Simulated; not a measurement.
# Sr15S16, r2SCAN: a self-consistent calculation at fixed positions

Program: an electronic-structure code (development build), plane waves with its own PAW datasets. The cell is a crystal's, with a point defect. It was generated, and needn't be a real material.

## Input

Lengths are in Å, energies in eV and positions fractional. Keys for the starting density, mixing and convergence are left out.

```yaml
crystal:
  lattice:
    - [-6.10412289, 6.10412289, 6.10412289]
    - [6.10412289, -6.10412289, 6.10412289]
    - [6.10412289, 6.10412289, -6.10412289]
  atoms:
    - { symbol: Sr, position: [0.0, 0.25, 0.75] }
    - { symbol: Sr, position: [0.0, 0.5, 0.5] }
    - { symbol: Sr, position: [0.0, 0.75, 0.25] }
    - { symbol: Sr, position: [0.25, 0.0, 0.75] }
    - { symbol: Sr, position: [0.25, 0.25, 0.5] }
    - { symbol: Sr, position: [0.25, 0.5, 0.25] }
    - { symbol: Sr, position: [0.25, 0.75, 0.0] }
    - { symbol: Sr, position: [0.5, 0.0, 0.5] }
    - { symbol: Sr, position: [0.5, 0.25, 0.25] }
    - { symbol: Sr, position: [0.5, 0.5, 0.0] }
    - { symbol: Sr, position: [0.5, 0.75, 0.75] }
    - { symbol: Sr, position: [0.75, 0.0, 0.25] }
    - { symbol: Sr, position: [0.75, 0.25, 0.0] }
    - { symbol: Sr, position: [0.75, 0.5, 0.75] }
    - { symbol: Sr, position: [0.75, 0.75, 0.5] }
    - { symbol: S, position: [0.5, 0.5, 0.5] }
    - { symbol: S, position: [0.5, 0.75, 0.25] }
    - { symbol: S, position: [0.5, 0.0, 0.0] }
    - { symbol: S, position: [0.5, 0.25, 0.75] }
    - { symbol: S, position: [0.75, 0.5, 0.25] }
    - { symbol: S, position: [0.75, 0.75, 0.0], spin: 0.3333 }
    - { symbol: S, position: [0.75, 0.0, 0.75], spin: 0.3333 }
    - { symbol: S, position: [0.75, 0.25, 0.5] }
    - { symbol: S, position: [0.0, 0.5, 0.0] }
    - { symbol: S, position: [0.0, 0.75, 0.75], spin: 0.3333 }
    - { symbol: S, position: [0.0, 0.0, 0.5] }
    - { symbol: S, position: [0.0, 0.25, 0.25], spin: 0.3333 }
    - { symbol: S, position: [0.25, 0.5, 0.75] }
    - { symbol: S, position: [0.25, 0.75, 0.5] }
    - { symbol: S, position: [0.25, 0.0, 0.25], spin: 0.3333 }
    - { symbol: S, position: [0.25, 0.25, 0.0], spin: 0.3333 }
kpoints:
  mp_grid: { grid: [2, 2, 2], shift: [0.0, 0.0, 0.0] }
magnetization:
  spin_polarized: true
scf:
  occupations: { method: fermi_dirac }
hamiltonian:
  pseudopotentials: { kind: paw }
  xc: r2scan
basis:
  ecutwfc: 500
```

## Result

- Free energy: -67890.3254 eV per cell, -2190.0105 eV per atom (its zero depends on the PAW datasets)
- Energy extrapolated to zero smearing: -67890.1474 eV per cell
- Valence electrons: 246
- k-points at the start of the run: 3
- Spin: collinear

Electrons near each atom are the smooth valence density's integral over a sphere (radii in Å: Sr 1.40, S 1.32). The spheres may overlap, only waves up to 11 Å⁻¹ are summed, and the values aren't ionic charges. The spin moments are the program's own, from other spheres that don't overlap.

| Atom | Electrons | Spin moment, μB |
|---|---|---|
| Sr 1 | 8.00 | 0.00 |
| Sr 2 | 8.01 | 0.01 |
| Sr 3 | 8.00 | 0.00 |
| Sr 4 | 8.00 | 0.00 |
| Sr 5 | 8.00 | 0.00 |
| Sr 6 | 8.00 | 0.00 |
| Sr 7 | 8.00 | 0.00 |
| Sr 8 | 8.01 | 0.01 |
| Sr 9 | 8.00 | 0.00 |
| Sr 10 | 8.01 | 0.01 |
| Sr 11 | 8.00 | 0.00 |
| Sr 12 | 8.00 | 0.00 |
| Sr 13 | 8.00 | 0.00 |
| Sr 14 | 8.00 | 0.00 |
| Sr 15 | 8.00 | 0.00 |
| S 16 | 5.36 | 0.00 |
| S 17 | 5.36 | 0.02 |
| S 18 | 5.36 | 0.00 |
| S 19 | 5.36 | 0.02 |
| S 20 | 5.36 | 0.02 |
| S 21 | 5.27 | 0.17 |
| S 22 | 5.27 | 0.17 |
| S 23 | 5.36 | 0.02 |
| S 24 | 5.36 | 0.00 |
| S 25 | 5.27 | 0.17 |
| S 26 | 5.36 | 0.00 |
| S 27 | 5.27 | 0.17 |
| S 28 | 5.36 | 0.02 |
| S 29 | 5.36 | 0.02 |
| S 30 | 5.27 | 0.17 |
| S 31 | 5.27 | 0.17 |

Long-wave Fourier components of the smooth valence density, as its integral over the cell times exp(-iG·r), in electrons:

| h k l | d, Å | Re | Im |
|---|---|---|---|
| 0 0 1 | 8.633 | -8.69 | 0.00 |
| 0 1 0 | 8.633 | -8.69 | 0.00 |
| 0 1 -1 | 8.633 | -8.69 | 0.00 |
| 1 0 0 | 8.633 | -8.69 | 0.00 |
| 1 0 -1 | 8.633 | -8.69 | 0.00 |
| 1 -1 0 | 8.633 | -8.69 | 0.00 |
| 1 1 -1 | 6.104 | -7.76 | 0.00 |
| 1 -1 1 | 6.104 | -7.76 | 0.00 |
| 1 -1 -1 | 6.104 | -7.76 | 0.00 |
| 0 1 1 | 4.984 | -7.00 | 0.00 |
| 0 1 -2 | 4.984 | -7.00 | 0.00 |
| 0 2 -1 | 4.984 | -7.00 | 0.00 |
| 1 0 1 | 4.984 | -7.00 | 0.00 |
| 1 0 -2 | 4.984 | -7.00 | 0.00 |

This state isn't known to be the ground state.
